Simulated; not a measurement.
# N5P3, r2SCAN: a self-consistent calculation at fixed positions

Program: an electronic-structure code (development build), plane waves with its own PAW datasets. The cell matches entry 1531676 of the Crystallography Open Database, at 1.044 times its volume per atom.

## Input

Lengths are in Å, energies in eV and positions fractional. Keys for the starting density, mixing and convergence are left out.

```yaml
crystal:
  lattice:
    - [-6.52893413, 1.32541608, 2.23190224]
    - [6.52893413, -1.32541608, 2.23190224]
    - [6.52893413, 1.32541608, -2.23190224]
  atoms:
    - { symbol: "N", position: [0.0768, 0.9721, 0.8953] }
    - { symbol: "N", position: [0.0768, 0.1815, 0.1047] }
    - { symbol: "N", position: [0.015, 0.515, 0.5] }
    - { symbol: P, position: [0.458, 0.7771, 0.3191] }
    - { symbol: P, position: [0.458, 0.1389, 0.6809] }
    - { symbol: P, position: [0.311, 0.311, 0.0] }
    - { symbol: "N", position: [0.719, 0.9455, 0.2265] }
    - { symbol: "N", position: [0.719, 0.4925, 0.7735] }
kpoints:
  mp_grid: { grid: [8, 4, 7], shift: [0.5, 0.0, 0.0] }
magnetization:
  spin_polarized: false
scf:
  occupations: { method: fermi_dirac }
  lower_state_search: "off"
hamiltonian:
  pseudopotentials: { kind: paw }
  xc: r2scan
basis:
  ecutwfc: 500
```

## Result

- Free energy: -4203.9013 eV per cell, -525.4877 eV per atom (its zero depends on the PAW datasets)
- Energy extrapolated to zero smearing: -4203.9013 eV per cell
- Valence electrons: 40
- k-points at the start of the run: 112
- Spin: not polarised

Electrons near each atom are the smooth valence density's integral over a sphere (radii in Å: N 1.02, P 1.39). The spheres may overlap, only waves up to 11 Å⁻¹ are summed, and the values aren't ionic charges.

| Atom | Electrons |
|---|---|
| N 1 | 5.40 |
| N 2 | 5.40 |
| N 3 | 5.36 |
| P 4 | 7.13 |
| P 5 | 7.13 |
| P 6 | 7.41 |
| N 7 | 5.35 |
| N 8 | 5.35 |

Long-wave Fourier components of the smooth valence density, as its integral over the cell times exp(-iG·r), in electrons:

| h k l | d, Å | Re | Im |
|---|---|---|---|
| 1 -1 -1 | 6.529 | -3.02 | 0.00 |
| 0 1 0 | 4.224 | 2.52 | -3.31 |
| 1 0 -1 | 4.224 | 2.52 | -3.31 |
| 2 -2 -2 | 3.264 | 4.60 | 0.00 |
| 1 -2 -1 | 3.116 | -9.10 | 3.68 |
| 2 -1 -2 | 3.116 | -9.10 | -3.68 |
| 0 0 1 | 2.598 | 2.92 | 0.00 |
| 1 -1 0 | 2.598 | 2.92 | 0.00 |
| 0 1 -1 | 2.279 | 4.80 | 1.61 |
| 1 0 0 | 2.279 | 4.80 | 1.61 |
| 1 -1 -2 | 2.264 | -5.03 | 0.00 |
| 2 -2 -1 | 2.264 | -5.03 | 0.00 |
| 2 -3 -2 | 2.254 | -7.02 | -5.69 |
| 3 -2 -3 | 2.254 | -7.02 | 5.69 |

This state isn't known to be the ground state.
